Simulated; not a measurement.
# Zn4C4O12, PBE: a self-consistent calculation at fixed positions

Program: an electronic-structure code (development build), plane waves with its own PAW datasets. The cell is strained, with displaced atoms. It was generated, and needn't be a real material.

## Input

Lengths are in Å, energies in eV and positions fractional. Keys for the starting density, mixing and convergence are left out.

```yaml
crystal:
  lattice:
    - [4.638506, 2.592321, -4.947669]
    - [-2.326684, 3.964158, 0.033687]
    - [2.300106, 1.347912, 4.957639]
  atoms:
    - { symbol: Zn, position: [0.001067, 0.994716, 0.003519] }
    - { symbol: Zn, position: [0.504074, 0.499973, 0.495535] }
    - { symbol: Zn, position: [0.006777, 0.500685, 0.494909] }
    - { symbol: Zn, position: [0.498458, 0.986417, 0.006655] }
    - { symbol: C, position: [0.248642, 0.507268, 0.998184] }
    - { symbol: C, position: [0.748051, 0.989261, 0.500736] }
    - { symbol: C, position: [0.248978, 0.993243, 0.496099] }
    - { symbol: C, position: [0.74664, 0.496333, 0.998563] }
    - { symbol: O, position: [0.384704, 0.355511, 0.142087] }
    - { symbol: O, position: [0.889887, 0.870217, 0.633831] }
    - { symbol: O, position: [0.242249, 0.778139, 0.998416] }
    - { symbol: O, position: [0.75232, 0.283112, 0.509338] }
    - { symbol: O, position: [0.108385, 0.366474, 0.857072] }
    - { symbol: O, position: [0.610986, 0.858238, 0.354751] }
    - { symbol: O, position: [0.118529, 0.142594, 0.363821] }
    - { symbol: O, position: [0.612326, 0.638903, 0.867804] }
    - { symbol: O, position: [0.251824, 0.730888, 0.502051] }
    - { symbol: O, position: [0.751832, 0.216701, 0.998927] }
    - { symbol: O, position: [0.389005, 0.134694, 0.631595] }
    - { symbol: O, position: [0.885054, 0.638138, 0.14049] }
kpoints:
  mp_grid: { grid: [3, 4, 4], shift: [0.5, 0.0, 0.5] }
magnetization:
  spin_polarized: false
scf:
  occupations: { method: fermi_dirac }
  lower_state_search: "off"
hamiltonian:
  pseudopotentials: { kind: paw }
  xc: pbe
basis:
  ecutwfc: 420
```

## Result

- Free energy: -21086.4338 eV per cell, -1054.3217 eV per atom (its zero depends on the PAW datasets)
- Energy extrapolated to zero smearing: -21086.4338 eV per cell
- Valence electrons: 136
- k-points at the start of the run: 24
- Spin: not polarised

Electrons near each atom are the smooth valence density's integral over a sphere (radii in Å: Zn 1.40, C 1.06, O 0.95). The spheres may overlap, only waves up to 11 Å⁻¹ are summed, and the values aren't ionic charges.

| Atom | Electrons |
|---|---|
| Zn 1 | 11.52 |
| Zn 2 | 11.52 |
| Zn 3 | 11.54 |
| Zn 4 | 11.52 |
| C 5 | 6.01 |
| C 6 | 5.99 |
| C 7 | 6.48 |
| C 8 | 6.09 |
| O 9 | 5.95 |
| O 10 | 6.05 |
| O 11 | 6.07 |
| O 12 | 5.92 |
| O 13 | 6.00 |
| O 14 | 6.05 |
| O 15 | 6.05 |
| O 16 | 6.05 |
| O 17 | 6.14 |
| O 18 | 6.00 |
| O 19 | 6.02 |
| O 20 | 6.02 |

Long-wave Fourier components of the smooth valence density, as the integral over the cell of the density times exp(-iG·r), in electrons:

| h k l | d, Å | Re | Im |
|---|---|---|---|
| 1 0 0 | 7.022 | 0.24 | -0.47 |
| 0 0 1 | 5.445 | -0.31 | -1.31 |
| 1 0 -1 | 4.954 | 0.46 | -0.11 |
| 0 1 0 | 4.596 | 0.40 | 1.44 |
| 1 -1 0 | 3.880 | -0.14 | 0.13 |
| 1 0 1 | 3.855 | -0.14 | 1.28 |
| 1 1 0 | 3.811 | -0.25 | -0.95 |
| 0 1 1 | 3.514 | 14.4 | 1.18 |
| 2 0 0 | 3.511 | 13.4 | -1.46 |
| 0 1 -1 | 3.510 | 13.6 | 1.41 |
| 1 -1 -1 | 3.394 | 0.18 | 1.55 |
| 2 0 -1 | 3.365 | -0.15 | 0.94 |
| 1 1 -1 | 3.345 | 0.29 | -1.59 |
| 1 -1 1 | 2.968 | -0.58 | -0.19 |

This state isn't known to be the ground state.
